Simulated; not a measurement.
# ReO6YSr2, r2SCAN: a self-consistent calculation at fixed positions

Program: an electronic-structure code (development build), plane waves with its own PAW datasets. The cell is strained, with displaced atoms. It was generated, and needn't be a real material.

## Input

Lengths are in Å, energies in eV and positions fractional. Keys for the starting density, mixing and convergence are left out.

```yaml
crystal:
  lattice:
    - [-0.116849, 4.321528, 4.087084]
    - [4.096037, -0.015059, 3.985294]
    - [4.098229, 4.221931, -0.017251]
  atoms:
    - { symbol: Re, position: [0.009321, 0.015568, 0.992658] }
    - { symbol: O, position: [0.745079, 0.24642, 0.256533] }
    - { symbol: O, position: [0.272903, 0.703214, 0.259864] }
    - { symbol: O, position: [0.230637, 0.77997, 0.748606] }
    - { symbol: O, position: [0.728671, 0.249677, 0.76565] }
    - { symbol: O, position: [0.267528, 0.222779, 0.757934] }
    - { symbol: O, position: [0.758514, 0.740736, 0.260091] }
    - { symbol: "Y", position: [0.504648, 0.516591, 0.478478] }
    - { symbol: Sr, position: [0.248186, 0.250316, 0.235798] }
    - { symbol: Sr, position: [0.774, 0.744589, 0.707524] }
kpoints:
  mp_grid: { grid: [4, 4, 4], shift: [0.5, 0.5, 0.5] }
magnetization:
  spin_polarized: false
scf:
  occupations: { method: fermi_dirac, width: 0.0807 }
  lower_state_search: "off"
hamiltonian:
  pseudopotentials: { kind: paw }
  xc: r2scan
total_charge: -2
basis:
  ecutwfc: 500
```

## Result

- Free energy: -25248.7874 eV per cell, -2524.8787 eV per atom (its zero depends on the PAW datasets)
- Energy extrapolated to zero smearing: -25248.7234 eV per cell
- Valence electrons: 84
- k-points at the start of the run: 32
- Spin: not polarised

Electrons near each atom are the smooth valence density's integral over a sphere (radii in Å: Re 1.40, O 0.95, Y 1.40, Sr 1.40). The spheres may overlap, only waves up to 11 Å⁻¹ are summed, and the values aren't ionic charges.

| Atom | Electrons |
|---|---|
| Re 1 | 14.21 |
| O 2 | 5.80 |
| O 3 | 5.79 |
| O 4 | 5.78 |
| O 5 | 5.72 |
| O 6 | 5.84 |
| O 7 | 5.83 |
| Y 8 | 10.07 |
| Sr 9 | 8.04 |
| Sr 10 | 8.04 |

Long-wave Fourier components of the smooth valence density, as its integral over the cell times exp(-iG·r), in electrons:

| h k l | d, Å | Re | Im |
|---|---|---|---|
| 1 0 0 | 4.922 | 3.43 | -0.41 |
| 0 0 1 | 4.771 | 2.30 | -0.77 |
| 0 1 0 | 4.761 | 3.53 | -0.59 |
| 1 1 1 | 4.741 | 4.94 | -1.23 |
| 1 0 1 | 4.277 | 16.1 | -0.72 |
| 0 1 1 | 4.153 | 16.2 | -0.42 |
| 1 1 0 | 4.043 | 15.7 | -0.81 |
| 1 -1 0 | 3.020 | 14.2 | -1.95 |
| 2 1 1 | 2.968 | 13.4 | -0.12 |
| 1 1 2 | 2.941 | 12.6 | 2.64 |
| 1 0 -1 | 2.939 | 12.7 | -3.81 |
| 0 1 -1 | 2.910 | 13.0 | -7.99 |
| 1 2 1 | 2.856 | 12.2 | 1.01 |
| 2 0 1 | 2.600 | 4.59 | -0.83 |

This state isn't known to be the ground state.
